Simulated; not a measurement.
# TiCo2Ga, a composed functional: a self-consistent calculation at fixed positions

Program: an electronic-structure code (development build), plane waves with its own PAW datasets. The cell is a known structure type with other elements put in, then strained and with its atoms displaced. It was generated, and needn't be a real material.

## Input

Lengths are in Å, energies in eV and positions fractional. Keys for the starting density, mixing and convergence are left out.

```yaml
crystal:
  lattice:
    - [-0.099583, 2.810713, 3.089122]
    - [2.763251, 0.022859, 2.966679]
    - [2.834255, 2.759275, -0.048145]
  atoms:
    - { symbol: Ti, position: [0.506397, 0.512238, 0.497515] }
    - { symbol: Co, position: [0.75401, 0.731932, 0.784162] }
    - { symbol: Ga, position: [0.972067, 0.9983, 0.047012] }
    - { symbol: Co, position: [0.262129, 0.242343, 0.261422] }
kpoints:
  mp_grid: { grid: [5, 6, 5], shift: [0.5, 0.0, 0.0] }
magnetization:
  spin_polarized: false
scf:
  occupations: { method: gaussian, width: 0.1373 }
  lower_state_search: "off"
hamiltonian:
  pseudopotentials: { kind: paw }
  xc: { exchange: r2scan, correlation: pbe }
basis:
  ecutwfc: 500
```

## Result

- Free energy: -16557.1619 eV per cell, -4139.2905 eV per atom (its zero depends on the PAW datasets)
- Energy extrapolated to zero smearing: -16557.1510 eV per cell
- Valence electrons: 59
- k-points at the start of the run: 76
- Spin: not polarised

Electrons near each atom are the smooth valence density's integral over a sphere (radii in Å: Ti 1.40, Co 1.39, Ga 1.40). The spheres may overlap, only waves up to 11 Å⁻¹ are summed, and the values aren't ionic charges.

| Atom | Electrons |
|---|---|
| Ti 1 | 11.30 |
| Co 2 | 17.06 |
| Ga 3 | 12.61 |
| Co 4 | 17.06 |

Long-wave Fourier components of the smooth valence density, as the integral over the cell of the density times exp(-iG·r), in electrons:

| h k l | d, Å | Re | Im |
|---|---|---|---|
| 1 0 0 | 3.431 | 0.88 | 2.07 |
| 0 0 1 | 3.351 | 3.22 | -3.22 |
| 1 1 1 | 3.284 | 1.39 | -0.22 |
| 0 1 0 | 3.252 | 0.92 | 0.63 |
| 1 1 0 | 3.047 | -9.09 | 0.06 |
| 0 1 1 | 2.845 | -9.12 | -1.39 |
| 1 0 1 | 2.773 | -8.33 | 3.48 |
| 1 0 -1 | 2.142 | 31.7 | 4.88 |
| 2 1 1 | 2.077 | 31.5 | -3.45 |
| 0 1 -1 | 2.026 | 30.2 | 5.92 |
| 1 2 1 | 2.022 | 30.9 | -2.16 |
| 1 -1 0 | 1.995 | 30.5 | -1.21 |
| 1 1 2 | 1.977 | 29.2 | -7.89 |
| 2 1 0 | 1.855 | 3.33 | 2.97 |

This state isn't known to be the ground state. Spin polarisation was switched off, and a magnetic state may lie much lower.
